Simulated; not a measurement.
# TbGe6B, a composed functional: a self-consistent calculation at fixed positions

Program: an electronic-structure code (development build), plane waves with its own PAW datasets. The cell is a crystal's, with a point defect. It was generated, and needn't be a real material.

## Input

Lengths are in Å, energies in eV and positions fractional. Keys for the starting density, mixing and convergence are left out.

```yaml
crystal:
  lattice:
    - [5.399329, -0.022188, -0.031539]
    - [-0.022188, 5.476609, 0.013461]
    - [-0.031539, 0.013461, 5.356682]
  atoms:
    - { symbol: Tb, position: [0.013496, 0.959677, 0.960654] }
    - { symbol: Ge, position: [0.515864, 0.474816, 0.177031] }
    - { symbol: Ge, position: [0.46574, 0.503872, 0.78877] }
    - { symbol: Ge, position: [0.221266, 0.49548, 0.497141] }
    - { symbol: Ge, position: [0.842385, 0.502059, 0.514333] }
    - { symbol: Ge, position: [0.495183, 0.205195, 0.534817] }
    - { symbol: Ge, position: [0.467499, 0.816252, 0.527125] }
    - { symbol: B, position: [0.047601, 0.835451, 0.482352] }
kpoints:
  mp_grid: { grid: [4, 4, 4], shift: [0.5, 0.5, 0.0] }
magnetization:
  spin_polarized: false
scf:
  occupations: { method: fermi_dirac }
  lower_state_search: "off"
hamiltonian:
  pseudopotentials: { kind: paw }
  xc: { exchange: slater, correlation: vwn5 }
basis:
  ecutwfc: 420
```

## Result

- Free energy: -35163.2645 eV per cell, -4395.4081 eV per atom (its zero depends on the PAW datasets)
- Energy extrapolated to zero smearing: -35162.7958 eV per cell
- Valence electrons: 106
- k-points at the start of the run: 32
- Spin: not polarised

Electrons near each atom are the smooth valence density's integral over a sphere (radii in Å: Tb 1.40, Ge 1.40, B 1.15). The spheres may overlap, only waves up to 11 Å⁻¹ are summed, and the values aren't ionic charges.

| Atom | Electrons |
|---|---|
| Tb 1 | 16.78 |
| Ge 2 | 13.51 |
| Ge 3 | 14.34 |
| Ge 4 | 14.58 |
| Ge 5 | 13.69 |
| Ge 6 | 13.90 |
| Ge 7 | 13.78 |
| B 8 | 2.69 |

Long-wave Fourier components of the smooth valence density, as its integral over the cell times exp(-iG·r), in electrons:

| h k l | d, Å | Re | Im |
|---|---|---|---|
| 0 1 0 | 5.476 | -24.0 | 3.71 |
| 1 0 0 | 5.399 | -21.4 | -8.12 |
| 0 0 1 | 5.356 | -27.2 | 10.1 |
| 1 -1 0 | 3.860 | 18.0 | -6.76 |
| 0 1 1 | 3.839 | 16.9 | 4.37 |
| 1 1 0 | 3.829 | 22.5 | 7.67 |
| 1 0 -1 | 3.825 | 14.2 | 4.67 |
| 0 1 -1 | 3.820 | 20.7 | -1.21 |
| 1 0 1 | 3.780 | 20.0 | 2.30 |
| 1 -1 -1 | 3.150 | 34.3 | -4.67 |
| 1 1 -1 | 3.122 | 30.9 | -1.38 |
| 1 -1 1 | 3.114 | 29.9 | -1.58 |
| 1 1 1 | 3.108 | 28.4 | 2.40 |
| 0 2 0 | 2.738 | 31.4 | 11.0 |

This state isn't known to be the ground state.
